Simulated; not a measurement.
# Co4B12V4, a composed functional: a self-consistent calculation at fixed positions

Program: an electronic-structure code (development build), plane waves with its own PAW datasets. The cell is a slab in vacuum. It was generated, and needn't be a real material.

## Input

Lengths are in Å, energies in eV and positions fractional. Keys for the starting density, mixing and convergence are left out.

```yaml
crystal:
  lattice:
    - [3.046801, 0.0, 0.0]
    - [0.000407, -2.98506, 0.0]
    - [0.0, 0.0, 24.914814]
  atoms:
    - { symbol: Co, position: [0.469285, 0.752726, 0.241501], spin: 3.0 }
    - { symbol: Co, position: [0.915671, 0.73076, 0.593616], spin: 3.0 }
    - { symbol: Co, position: [0.951216, 0.259257, 0.175626], spin: 3.0 }
    - { symbol: Co, position: [0.453119, 0.26846, 0.531984], spin: 3.0 }
    - { symbol: B, position: [0.990853, 0.787158, 0.275788], spin: 0.0 }
    - { symbol: B, position: [0.452639, 0.745959, 0.628879], spin: 0.0 }
    - { symbol: B, position: [0.46444, 0.271145, 0.13942], spin: 0.0 }
    - { symbol: B, position: [0.982355, 0.228903, 0.494602], spin: 0.0 }
    - { symbol: V, position: [0.965306, 0.773824, 0.085015], spin: 2.0 }
    - { symbol: V, position: [0.438954, 0.765789, 0.437183], spin: 2.0 }
    - { symbol: V, position: [0.460635, 0.243119, 0.335019], spin: 2.0 }
    - { symbol: V, position: [0.952612, 0.271138, 0.691919], spin: 2.0 }
    - { symbol: B, position: [0.456803, 0.74083, 0.1605], spin: 0.0 }
    - { symbol: B, position: [0.953113, 0.756942, 0.512424], spin: 0.0 }
    - { symbol: B, position: [0.929121, 0.284633, 0.26429], spin: 0.0 }
    - { symbol: B, position: [0.422741, 0.247165, 0.619934], spin: 0.0 }
    - { symbol: B, position: [0.456687, 0.754474, 0.016343], spin: 0.0 }
    - { symbol: B, position: [0.985043, 0.752911, 0.367739], spin: 0.0 }
    - { symbol: B, position: [0.449681, 0.260048, 0.056226], spin: 0.0 }
    - { symbol: B, position: [0.973773, 0.25517, 0.409043], spin: 0.0 }
kpoints:
  mp_grid: { grid: [6, 6, 1], shift: [0.5, 0.5, 0.0] }
magnetization:
  spin_polarized: true
scf:
  occupations: { method: cold, width: 0.033 }
hamiltonian:
  pseudopotentials: { kind: paw }
  xc:
    exchange: { pbe: { weight: 1.0, kappa: 1.153, mu: 0.178 } }
    correlation: lda
basis:
  ecutwfc: 420
```

## Result

- Free energy: -34165.8424 eV per cell, -1708.2921 eV per atom (its zero depends on the PAW datasets)
- Energy extrapolated to zero smearing: -34165.8423 eV per cell
- Valence electrons: 156
- k-points at the start of the run: 18
- Spin: collinear
- Total spin moment of the cell: about 2.5 μB

Electrons near each atom are the smooth valence density's integral over a sphere (radii in Å: Co 1.39, B 1.15, V 1.40). The spheres may overlap, only waves up to 11 Å⁻¹ are summed, and the values aren't ionic charges. The spin moments are the program's own, from other spheres that don't overlap.

| Atom | Electrons | Spin moment, μB |
|---|---|---|
| Co 1 | 18.07 | 0.03 |
| Co 2 | 18.01 | 0.19 |
| Co 3 | 17.99 | 0.00 |
| Co 4 | 17.93 | 0.12 |
| B 5 | 4.35 | 0.00 |
| B 6 | 4.39 | -0.01 |
| B 7 | 4.23 | 0.00 |
| B 8 | 4.20 | 0.00 |
| V 9 | 12.64 | 0.00 |
| V 10 | 12.68 | 0.07 |
| V 11 | 12.60 | 0.10 |
| V 12 | 11.89 | 1.44 |
| B 13 | 3.72 | 0.00 |
| B 14 | 3.75 | 0.00 |
| B 15 | 3.76 | 0.00 |
| B 16 | 3.75 | -0.01 |
| B 17 | 2.69 | 0.01 |
| B 18 | 3.27 | 0.00 |
| B 19 | 3.19 | 0.00 |
| B 20 | 3.28 | 0.00 |

Long-wave Fourier components of the smooth valence density, as its integral over the cell times exp(-iG·r), in electrons:

| h k l | d, Å | Re | Im |
|---|---|---|---|
| 0 0 1 | 24.915 | -40.2 | -41.3 |
| 0 0 2 | 12.457 | -0.84 | -43.4 |
| 0 0 3 | 8.305 | -9.07 | 14.7 |
| 0 0 4 | 6.229 | -1.82 | -2.73 |
| 0 0 5 | 4.983 | 1.93 | -0.45 |
| 0 0 6 | 4.152 | -6.50 | -15.4 |
| 0 0 7 | 3.559 | 2.45 | 2.31 |
| 0 0 8 | 3.114 | -14.9 | 7.16 |
| 1 0 0 | 3.047 | -1.05 | 2.15 |
| 1 0 1 | 3.024 | 10.3 | 18.3 |
| 1 0 -1 | 3.024 | 20.9 | -11.8 |
| 0 1 0 | 2.985 | -2.27 | -0.10 |
| 0 1 1 | 2.964 | 6.87 | 0.58 |
| 0 1 -1 | 2.964 | -2.12 | 6.09 |

This state isn't known to be the ground state.
